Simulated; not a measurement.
# Al, PBE: a self-consistent calculation at fixed positions

Program: an electronic-structure code (development build), plane waves with its own PAW datasets. The system is an isolated atom, molecule or cluster in a periodic box.

## Input

Lengths are in Å, energies in eV and positions fractional. Keys for the starting density, mixing and convergence are left out.

```yaml
crystal:
  lattice:
    - [7.191918, 0.0, 0.0]
    - [0.0, 5.252864, 0.0]
    - [0.0, 0.0, 8.731054]
  atoms:
    - { symbol: Al, position: [0.876524, 0.436958, 0.044968] }
kpoints:
  mp_grid: { grid: [1, 1, 1], shift: [0.0, 0.0, 0.0] }
magnetization:
  spin_polarized: false
scf:
  occupations: { method: fermi_dirac }
  lower_state_search: "off"
hamiltonian:
  pseudopotentials: { kind: paw }
  xc: pbe
basis:
  ecutwfc: 420
```

## Result

- Free energy: -534.2452 eV per cell, -534.2452 eV per atom (its zero depends on the PAW datasets)
- Energy extrapolated to zero smearing: -534.1358 eV per cell
- Valence electrons: 3
- k-points at the start of the run: 1
- Spin: not polarised

Electrons near each atom are the smooth valence density's integral over a sphere (radii in Å: Al 1.40). The spheres may overlap, only waves up to 11 Å⁻¹ are summed, and the values aren't ionic charges.

| Atom | Electrons |
|---|---|
| Al 1 | 1.50 |

Long-wave Fourier components of the smooth valence density, as its integral over the cell times exp(-iG·r), in electrons:

| h k l | d, Å | Re | Im |
|---|---|---|---|
| 0 0 1 | 8.731 | 2.20 | -0.64 |
| 1 0 0 | 7.192 | 1.53 | 1.50 |
| 1 0 1 | 5.551 | 1.46 | 0.79 |
| 1 0 -1 | 5.551 | 0.81 | 1.45 |
| 0 1 0 | 5.253 | -1.56 | -0.65 |
| 0 1 1 | 4.501 | -1.32 | -0.15 |
| 0 1 -1 | 4.501 | -1.04 | -0.84 |
| 0 0 2 | 4.365 | 0.88 | -0.56 |
| 1 1 0 | 4.242 | -0.48 | -1.14 |
| 1 -1 0 | 4.242 | -1.15 | -0.46 |
| 1 1 1 | 3.815 | -0.62 | -0.76 |
| 1 1 -1 | 3.815 | -0.11 | -0.97 |
| 1 -1 1 | 3.815 | -0.97 | -0.10 |
| 1 -1 -1 | 3.815 | -0.77 | -0.60 |

This state isn't known to be the ground state.
